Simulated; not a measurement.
# Er2P2O8, a composed functional: a self-consistent calculation at fixed positions

Program: an electronic-structure code (development build), plane waves with its own PAW datasets. The cell is a known structure type with other elements put in, then strained and with its atoms displaced. It was generated, and needn't be a real material.

## Input

Lengths are in Å, energies in eV and positions fractional. Keys for the starting density, mixing and convergence are left out.

```yaml
crystal:
  lattice:
    - [-3.390801, 3.385682, 2.963297]
    - [3.37602, -3.385458, 2.94616]
    - [3.392491, 3.387148, -2.963041]
  atoms:
    - { symbol: Er, position: [0.861815, 0.116416, 0.746952] }
    - { symbol: Er, position: [0.122724, 0.872404, 0.256599] }
    - { symbol: P, position: [0.617418, 0.364351, 0.236171] }
    - { symbol: P, position: [0.396142, 0.645189, 0.756728] }
    - { symbol: O, position: [0.288562, 0.189282, 0.052317] }
    - { symbol: O, position: [0.208826, 0.643821, 0.931426] }
    - { symbol: O, position: [0.597459, 0.215881, 0.418971] }
    - { symbol: O, position: [0.223871, 0.295852, 0.571212] }
    - { symbol: O, position: [0.729063, 0.79017, 0.931859] }
    - { symbol: O, position: [0.787102, 0.718075, 0.4224] }
    - { symbol: O, position: [0.339988, 0.789125, 0.54668] }
    - { symbol: O, position: [0.786844, 0.353921, 0.088241] }
kpoints:
  mp_grid: { grid: [4, 4, 4], shift: [0.5, 0.5, 0.5] }
magnetization:
  spin_polarized: false
scf:
  occupations: { method: gaussian, width: 0.112 }
  lower_state_search: "off"
hamiltonian:
  pseudopotentials: { kind: paw }
  xc: { exchange: { rpw86: 0.48, rpbe: 0.52 }, correlation: pbe }
basis:
  ecutwfc: 420
```

## Result

- Free energy: -30354.8904 eV per cell, -2529.5742 eV per atom (its zero depends on the PAW datasets)
- Energy extrapolated to zero smearing: -30354.6964 eV per cell
- Valence electrons: 102
- k-points at the start of the run: 32
- Spin: not polarised

Electrons near each atom are the smooth valence density's integral over a sphere (radii in Å: Er 1.40, P 1.39, O 0.95). The spheres may overlap, only waves up to 11 Å⁻¹ are summed, and the values aren't ionic charges.

| Atom | Electrons |
|---|---|
| Er 1 | 20.05 |
| Er 2 | 20.32 |
| P 3 | 10.67 |
| P 4 | 8.80 |
| O 5 | 6.00 |
| O 6 | 5.84 |
| O 7 | 6.02 |
| O 8 | 5.90 |
| O 9 | 5.97 |
| O 10 | 5.91 |
| O 11 | 5.88 |
| O 12 | 6.06 |

Long-wave Fourier components of the smooth valence density, as its integral over the cell times exp(-iG·r), in electrons:

| h k l | d, Å | Re | Im |
|---|---|---|---|
| 0 0 1 | 4.789 | -0.74 | -1.39 |
| 1 -1 0 | 4.786 | -0.41 | -3.16 |
| 1 0 -1 | 4.463 | 17.6 | 1.92 |
| 1 0 0 | 4.453 | 15.1 | -0.05 |
| 0 1 -1 | 4.453 | -16.5 | -1.49 |
| 0 1 0 | 4.441 | 18.3 | 1.17 |
| 1 -1 1 | 3.386 | -42.5 | 1.53 |
| 1 -1 -1 | 3.384 | 41.9 | -0.36 |
| 1 1 -1 | 2.955 | 1.41 | -0.27 |
| 1 0 -2 | 2.700 | -11.1 | -3.59 |
| 2 -1 -1 | 2.699 | 5.78 | 0.96 |
| 0 1 -2 | 2.698 | -5.53 | -0.52 |
| 2 -1 0 | 2.697 | -9.84 | 2.69 |
| 1 0 1 | 2.693 | -8.10 | 1.26 |

This state isn't known to be the ground state.
